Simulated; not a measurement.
# Pt6Gd2, PBE: a self-consistent calculation at fixed positions

Program: an electronic-structure code (development build), plane waves with its own PAW datasets. The cell is strained, with displaced atoms. It was generated, and needn't be a real material.

## Input

Lengths are in Å, energies in eV and positions fractional. Keys for the starting density, mixing and convergence are left out.

```yaml
crystal:
  lattice:
    - [4.285636, -0.029866, -4.206886]
    - [0.008255, 4.20534, 0.038122]
    - [4.166075, 0.046377, 4.087325]
  atoms:
    - { symbol: Pt, position: [0.262158, 0.523945, 0.769868], spin: 0.0 }
    - { symbol: Pt, position: [0.780317, 0.506377, 0.293933], spin: 0.0 }
    - { symbol: Pt, position: [0.018419, 0.972673, 0.486809], spin: 0.0 }
    - { symbol: Pt, position: [0.490004, 0.98469, 0.005055], spin: 0.0 }
    - { symbol: Pt, position: [0.241416, 0.553956, 0.247703], spin: 0.0 }
    - { symbol: Pt, position: [0.724757, 0.480089, 0.743094], spin: 0.0 }
    - { symbol: Gd, position: [0.973239, 0.060386, 0.01228], spin: 7.0 }
    - { symbol: Gd, position: [0.497054, 0.004188, 0.486419], spin: 7.0 }
kpoints:
  mp_grid: { grid: [3, 4, 3], shift: [0.0, 0.0, 0.5] }
magnetization:
  spin_polarized: true
scf:
  occupations: { method: fermi_dirac }
hamiltonian:
  pseudopotentials: { kind: paw }
  xc: pbe
basis:
  ecutwfc: 420
```

## Result

- Free energy: -93808.8443 eV per cell, -11726.1055 eV per atom (its zero depends on the PAW datasets)
- Energy extrapolated to zero smearing: -93808.7530 eV per cell
- Valence electrons: 144
- k-points at the start of the run: 19
- Spin: collinear
- Total spin moment of the cell: about 14.1 μB

Electrons near each atom are the smooth valence density's integral over a sphere (radii in Å: Pt 1.40, Gd 1.40). The spheres may overlap, only waves up to 11 Å⁻¹ are summed, and the values aren't ionic charges. The spin moments are the program's own, from other spheres that don't overlap.

| Atom | Electrons | Spin moment, μB |
|---|---|---|
| Pt 1 | 16.92 | 0.00 |
| Pt 2 | 17.05 | 0.00 |
| Pt 3 | 17.00 | 0.00 |
| Pt 4 | 16.95 | 0.00 |
| Pt 5 | 17.02 | 0.00 |
| Pt 6 | 16.96 | 0.00 |
| Gd 7 | 15.91 | 6.91 |
| Gd 8 | 15.94 | 6.91 |

Long-wave Fourier components of the smooth valence density, as the integral over the cell of the density times exp(-iG·r), in electrons:

| h k l | d, Å | Re | Im |
|---|---|---|---|
| 1 0 0 | 6.004 | -0.17 | -0.94 |
| 0 0 1 | 5.835 | -2.71 | -3.80 |
| 1 0 1 | 4.224 | -2.71 | -10.1 |
| 0 1 0 | 4.205 | -1.32 | 3.88 |
| 1 0 -1 | 4.145 | -1.32 | 4.01 |
| 1 -1 0 | 3.461 | -9.24 | 1.66 |
| 0 1 1 | 3.437 | 5.60 | -8.73 |
| 1 1 0 | 3.428 | 6.68 | -3.59 |
| 0 1 -1 | 3.386 | -2.56 | -0.59 |
| 2 0 0 | 3.002 | -0.36 | 3.80 |
| 1 1 1 | 2.987 | -0.14 | 4.53 |
| 1 -1 -1 | 2.979 | -1.63 | 9.18 |
| 1 -1 1 | 2.974 | -1.78 | 19.0 |
| 1 1 -1 | 2.925 | -0.07 | -3.99 |

This state isn't known to be the ground state.
